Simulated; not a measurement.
# PtRhCrSi2, PBE with spin-orbit coupling: a self-consistent calculation at fixed positions

Program: an electronic-structure code (development build), plane waves with its own PAW datasets. The cell is a crystal's, with a point defect. It was generated, and needn't be a real material.

## Input

Lengths are in Å, energies in eV and positions fractional. Keys for the starting density, mixing and convergence are left out.

```yaml
crystal:
  lattice:
    - [0.01699, 3.995147, -0.03561]
    - [3.823479, 0.01699, -0.017275]
    - [1.941017, 2.048909, -4.884652]
  atoms:
    - { symbol: Pt, position: [0.756221, 0.257116, 0.491058] }
    - { symbol: Rh, position: [0.281754, 0.757598, 0.489239] }
    - { symbol: Cr, position: [0.009112, 0.020744, 0.991407] }
    - { symbol: Si, position: [0.385055, 0.393134, 0.233082] }
    - { symbol: Si, position: [0.624347, 0.615535, 0.761775] }
kpoints:
  mp_grid: { grid: [5, 5, 4], shift: [0.0, 0.0, 0.0] }
magnetization:
  noncollinear: true
  spin_orbit: true
scf:
  occupations: { method: cold, width: 0.1921 }
hamiltonian:
  pseudopotentials: { kind: paw_fr }
  xc: pbe
basis:
  ecutwfc: 420
```

## Result

- Free energy: -23612.0053 eV per cell, -4722.4011 eV per atom (its zero depends on the PAW datasets)
- Energy extrapolated to zero smearing: -23611.9881 eV per cell
- Valence electrons: 57
- k-points at the start of the run: 51
- Spin: spinor wavefunctions, with every site's spin moment under 0.01 μB

Electrons near each atom are the smooth valence density's integral over a sphere (radii in Å: Pt 1.40, Rh 1.40, Cr 1.40, Si 1.40). The spheres may overlap, only waves up to 11 Å⁻¹ are summed, and the values aren't ionic charges.

| Atom | Electrons |
|---|---|
| Pt 1 | 17.46 |
| Rh 2 | 16.76 |
| Cr 3 | 12.87 |
| Si 4 | 4.22 |
| Si 5 | 4.11 |

Long-wave Fourier components of the smooth valence density, as its integral over the cell times exp(-iG·r), in electrons:

| h k l | d, Å | Re | Im |
|---|---|---|---|
| 0 0 1 | 4.857 | -16.5 | -1.14 |
| 1 0 1 | 3.718 | 9.83 | -0.42 |
| 1 0 0 | 3.672 | 6.02 | 0.01 |
| 0 1 1 | 3.568 | 8.13 | -0.50 |
| 0 1 0 | 3.547 | 7.80 | -1.56 |
| 1 1 1 | 2.774 | -9.43 | 0.83 |
| 1 -1 0 | 2.750 | -9.36 | 2.11 |
| 1 0 2 | 2.538 | 7.72 | 0.35 |
| 1 0 -1 | 2.494 | 10.3 | -1.12 |
| 0 1 2 | 2.482 | 8.56 | -0.10 |
| 0 1 -1 | 2.461 | 8.32 | -1.60 |
| 0 0 2 | 2.429 | 24.0 | 2.96 |
| 1 1 2 | 2.428 | 25.1 | -1.37 |
| 1 -1 1 | 2.399 | 24.8 | 0.79 |

A later search on this cell and these settings reached a state 268 meV per atom lower, so the state above isn't the ground state.
